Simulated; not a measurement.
# Lu2Cl6, r2SCAN with spin-orbit coupling: a self-consistent calculation at fixed positions

Program: an electronic-structure code (development build), plane waves with its own PAW datasets. The cell is a known structure type with other elements put in, at an estimated volume. It was generated, and needn't be a real material.

## Input

Lengths are in Å, energies in eV and positions fractional. Keys for the starting density, mixing and convergence are left out.

```yaml
crystal:
  lattice:
    - [3.274269, 5.671199, 0.0]
    - [-3.274269, 5.671199, 0.0]
    - [0.0, 0.0, 5.565803]
  atoms:
    - { symbol: Lu, position: [0.3333, 0.3334, 0.25] }
    - { symbol: Lu, position: [0.6666, 0.6667, 0.75] }
    - { symbol: Cl, position: [0.833, 0.833, 0.25] }
    - { symbol: Cl, position: [0.167, 0.666, 0.75] }
    - { symbol: Cl, position: [0.334, 0.833, 0.25] }
    - { symbol: Cl, position: [0.167, 0.167, 0.75] }
    - { symbol: Cl, position: [0.833, 0.334, 0.25] }
    - { symbol: Cl, position: [0.666, 0.167, 0.75] }
kpoints:
  mp_grid: { grid: [3, 3, 3], shift: [0.0, 0.0, 0.5] }
magnetization:
  noncollinear: true
  spin_orbit: true
scf:
  occupations: { method: gaussian, width: 0.0111 }
hamiltonian:
  pseudopotentials: { kind: paw_fr }
  xc: r2scan
basis:
  ecutwfc: 500
```

## Result

- Free energy: -35948.9700 eV per cell, -4493.6212 eV per atom (its zero depends on the PAW datasets)
- Energy extrapolated to zero smearing: -35948.9700 eV per cell
- Valence electrons: 92
- k-points at the start of the run: 8
- Spin: spinor wavefunctions, with every site's spin moment under 0.01 μB

Electrons near each atom are the smooth valence density's integral over a sphere (radii in Å: Lu 1.40, Cl 1.28). The spheres may overlap, only waves up to 11 Å⁻¹ are summed, and the values aren't ionic charges.

| Atom | Electrons |
|---|---|
| Lu 1 | 22.24 |
| Lu 2 | 22.24 |
| Cl 3 | 6.16 |
| Cl 4 | 6.16 |
| Cl 5 | 6.16 |
| Cl 6 | 6.16 |
| Cl 7 | 6.16 |
| Cl 8 | 6.16 |

Long-wave Fourier components of the smooth valence density, as its integral over the cell times exp(-iG·r), in electrons:

| h k l | d, Å | Re | Im |
|---|---|---|---|
| 0 1 0 | 5.671 | -15.7 | 0.01 |
| 1 0 0 | 5.671 | -15.7 | -0.01 |
| 1 1 0 | 5.671 | -15.7 | 0.00 |
| 1 0 1 | 3.972 | -24.9 | -0.01 |
| 1 0 -1 | 3.972 | 24.9 | 0.01 |
| 0 1 1 | 3.972 | -24.9 | 0.01 |
| 0 1 -1 | 3.972 | 24.9 | -0.01 |
| 1 1 1 | 3.972 | 24.9 | 0.00 |
| 1 1 -1 | 3.972 | -24.9 | 0.00 |
| 1 -1 0 | 3.274 | 27.8 | 0.02 |
| 2 1 0 | 3.274 | 27.8 | 0.01 |
| 1 2 0 | 3.274 | 27.8 | -0.01 |
| 0 2 0 | 2.836 | -26.2 | 0.01 |
| 2 0 0 | 2.836 | -26.2 | -0.01 |

This state isn't known to be the ground state.
